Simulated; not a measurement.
# VCa2N2, a composed functional: a self-consistent calculation at fixed positions

Program: an electronic-structure code (development build), plane waves with its own PAW datasets. The cell is a known structure type with other elements put in, at an estimated volume. It was generated, and needn't be a real material.

## Input

Lengths are in Å, energies in eV and positions fractional. Keys for the starting density, mixing and convergence are left out.

```yaml
crystal:
  lattice:
    - [0.0, 3.53142963, 0.0]
    - [3.53142963, 0.0, 0.0]
    - [1.76571481, 1.76571481, -6.23718364]
  atoms:
    - { symbol: V, position: [0.0, 0.0, 0.0], spin: 2.0 }
    - { symbol: Ca, position: [0.336, 0.336, 0.328], spin: 0.0 }
    - { symbol: Ca, position: [0.664, 0.664, 0.672], spin: 0.0 }
    - { symbol: "N", position: [0.1455, 0.1455, 0.709], spin: 0.0 }
    - { symbol: "N", position: [0.8545, 0.8545, 0.291], spin: 0.0 }
kpoints:
  mp_grid: { grid: [5, 5, 3], shift: [0, 0, 0] }
magnetization:
  spin_polarized: true
scf:
  occupations: { method: fermi_dirac, width: 0.0241 }
hamiltonian:
  pseudopotentials: { kind: paw }
  xc: { exchange: pbe, correlation: pbe, exx: { coeff: 0.058 } }
basis:
  ecutwfc: 420
```

## Result

- Free energy: -7318.0285 eV per cell, -1463.6057 eV per atom (its zero depends on the PAW datasets)
- Energy extrapolated to zero smearing: -7318.0280 eV per cell
- Valence electrons: 43
- k-points at the start of the run: 24
- Spin: collinear
- Total spin moment of the cell: about 1.4 μB

Electrons near each atom are the smooth valence density's integral over a sphere (radii in Å: V 1.40, Ca 1.40, N 1.02). The spheres may overlap, only waves up to 11 Å⁻¹ are summed, and the values aren't ionic charges. The spin moments are the program's own, from other spheres that don't overlap.

| Atom | Electrons | Spin moment, μB |
|---|---|---|
| V 1 | 12.82 | 0.92 |
| Ca 2 | 8.66 | 0.00 |
| Ca 3 | 8.66 | 0.00 |
| N 4 | 4.92 | -0.04 |
| N 5 | 4.92 | -0.04 |

Long-wave Fourier components of the smooth valence density, as its integral over the cell times exp(-iG·r), in electrons:

| h k l | d, Å | Re | Im |
|---|---|---|---|
| 0 0 1 | 6.237 | 1.17 | 0.00 |
| 0 1 0 | 3.398 | 7.29 | 0.00 |
| 1 0 0 | 3.398 | 7.29 | 0.00 |
| 0 1 1 | 3.398 | 7.29 | 0.00 |
| 1 0 1 | 3.398 | 7.29 | 0.00 |
| 0 0 2 | 3.119 | -4.44 | 0.00 |
| 0 1 2 | 2.692 | 12.0 | 0.00 |
| 0 1 -1 | 2.692 | 12.0 | 0.00 |
| 1 0 2 | 2.692 | 12.0 | 0.00 |
| 1 0 -1 | 2.692 | 12.0 | 0.00 |
| 1 1 1 | 2.497 | 22.5 | 0.00 |
| 1 -1 0 | 2.497 | 22.5 | 0.00 |
| 1 -1 1 | 2.318 | 1.11 | 0.00 |
| 1 -1 -1 | 2.318 | 1.11 | 0.00 |

This state isn't known to be the ground state.
